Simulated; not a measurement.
# Cr2F6Rb2, PBE: a self-consistent calculation at fixed positions

Program: an electronic-structure code (development build), plane waves with its own PAW datasets. The cell is a known structure type with other elements put in, at an estimated volume. It was generated, and needn't be a real material.

## Input

Lengths are in Å, energies in eV and positions fractional. Keys for the starting density, mixing and convergence are left out.

```yaml
crystal:
  lattice:
    - [0.0, 4.32630402, 4.32630402]
    - [4.32630402, 0.0, 4.32630402]
    - [4.32630402, 4.32630402, 0.0]
  atoms:
    - { symbol: Cr, position: [0.0, 0.0, 0.0], spin: -2.0 }
    - { symbol: Cr, position: [0.5, 0.5, 0.5], spin: -2.0 }
    - { symbol: F, position: [0.75, 0.25, 0.25] }
    - { symbol: F, position: [0.25, 0.75, 0.75] }
    - { symbol: F, position: [0.25, 0.75, 0.25] }
    - { symbol: F, position: [0.75, 0.25, 0.75] }
    - { symbol: F, position: [0.25, 0.25, 0.75] }
    - { symbol: F, position: [0.75, 0.75, 0.25] }
    - { symbol: Rb, position: [0.25, 0.25, 0.25] }
    - { symbol: Rb, position: [0.75, 0.75, 0.75] }
kpoints:
  mp_grid: { grid: [4, 4, 4], shift: [0.0, 0.0, 0.0] }
magnetization:
  spin_polarized: true
scf:
  occupations: { method: fermi_dirac }
  lower_state_search: "off"
hamiltonian:
  pseudopotentials: { kind: paw }
  xc: pbe
basis:
  ecutwfc: 420
```

## Result

- Free energy: -18148.3812 eV per cell, -1814.8381 eV per atom (its zero depends on the PAW datasets)
- Valence electrons: 88
- Spin: collinear
- Total spin moment of the cell: about -8.0 μB

Electrons near each atom are the smooth valence density's integral over a sphere (radii in Å: Cr 1.40, F 0.96, Rb 1.40). The spheres may overlap, only waves up to 11 Å⁻¹ are summed, and the values aren't ionic charges. The spin moments are the program's own, from other spheres that don't overlap.

| Atom | Electrons | Spin moment, μB |
|---|---|---|
| Cr 1 | 13.00 | -3.30 |
| Cr 2 | 13.00 | -3.30 |
| F 3 | 6.69 | -0.02 |
| F 4 | 6.69 | -0.02 |
| F 5 | 6.69 | -0.02 |
| F 6 | 6.69 | -0.02 |
| F 7 | 6.69 | -0.02 |
| F 8 | 6.69 | -0.02 |
| Rb 9 | 7.46 | 0.00 |
| Rb 10 | 7.46 | 0.00 |

Long-wave Fourier components of the smooth valence density, as the integral over the cell of the density times exp(-iG·r), in electrons:

| h k l | d, Å | Re | Im |
|---|---|---|---|
| 0 1 1 | 4.326 | 23.0 | 0.00 |
| 1 0 1 | 4.326 | 23.0 | 0.00 |
| 1 1 0 | 4.326 | 23.0 | 0.00 |
| 0 1 -1 | 3.059 | 16.3 | 0.00 |
| 1 0 -1 | 3.059 | 16.3 | 0.00 |
| 1 1 2 | 3.059 | 16.3 | 0.00 |
| 1 2 1 | 3.059 | 16.3 | 0.00 |
| 1 -1 0 | 3.059 | 16.3 | 0.00 |
| 2 1 1 | 3.059 | 16.3 | 0.00 |
| 0 0 2 | 2.498 | -19.1 | 0.00 |
| 0 2 0 | 2.498 | -19.1 | 0.00 |
| 2 0 0 | 2.498 | -19.1 | 0.00 |
| 2 2 2 | 2.498 | -19.1 | 0.00 |
| 0 2 2 | 2.163 | 45.2 | 0.00 |

This state isn't known to be the ground state.
